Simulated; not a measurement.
# Ir4, a composed functional: a self-consistent calculation at fixed positions

Program: an electronic-structure code (development build), plane waves with its own PAW datasets. The cell is strained, with displaced atoms. It was generated, and needn't be a real material.

## Input

Lengths are in Å, energies in eV and positions fractional. Keys for the starting density, mixing and convergence are left out.

```yaml
crystal:
  lattice:
    - [-1.936668, 0.000293, 1.928171]
    - [1.930506, -3.856345, 1.921423]
    - [1.922333, 3.848758, 1.914421]
  atoms:
    - { symbol: Ir, position: [0.962539, 0.015004, 0.009057] }
    - { symbol: Ir, position: [0.950911, 0.505179, 0.518468] }
    - { symbol: Ir, position: [0.484769, 0.988827, 0.475138] }
    - { symbol: Ir, position: [0.45155, 0.516195, 0.991414] }
kpoints:
  mp_grid: { grid: [7, 4, 4], shift: [0.5, 0.0, 0.5] }
magnetization:
  spin_polarized: false
scf:
  occupations: { method: gaussian, width: 0.1955 }
  lower_state_search: "off"
hamiltonian:
  pseudopotentials: { kind: paw }
  xc: { exchange: r2scan, correlation: pbesol }
basis:
  ecutwfc: 500
```

## Result

- Free energy: -47847.4753 eV per cell, -11961.8688 eV per atom (its zero depends on the PAW datasets)
- Energy extrapolated to zero smearing: -47847.4381 eV per cell
- Valence electrons: 68
- k-points at the start of the run: 56
- Spin: not polarised

Electrons near each atom are the smooth valence density's integral over a sphere (radii in Å: Ir 1.40). The spheres may overlap, only waves up to 11 Å⁻¹ are summed, and the values aren't ionic charges.

| Atom | Electrons |
|---|---|
| Ir 1 | 16.22 |
| Ir 2 | 16.23 |
| Ir 3 | 16.23 |
| Ir 4 | 16.25 |

Long-wave Fourier components of the smooth valence density, as its integral over the cell times exp(-iG·r), in electrons:

| h k l | d, Å | Re | Im |
|---|---|---|---|
| 0 1 0 | 4.448 | -0.01 | 1.45 |
| 0 0 1 | 4.436 | 0.21 | -0.56 |
| 0 1 -1 | 3.853 | 0.14 | 3.49 |
| 1 0 0 | 2.733 | -0.22 | 1.28 |
| 0 1 1 | 2.718 | 0.04 | -4.29 |
| 1 -1 0 | 2.332 | -0.56 | 2.65 |
| 1 0 -1 | 2.330 | 0.55 | -3.18 |
| 0 2 -1 | 2.325 | -0.29 | -3.08 |
| 1 1 0 | 2.325 | 0.16 | -0.70 |
| 1 0 1 | 2.323 | 0.25 | -0.84 |
| 0 1 -2 | 2.320 | 0.09 | -1.53 |
| 1 -1 1 | 2.229 | 26.0 | 7.62 |
| 1 1 -1 | 2.229 | 26.6 | 5.03 |
| 0 2 0 | 2.224 | 26.8 | -2.14 |

This state isn't known to be the ground state.
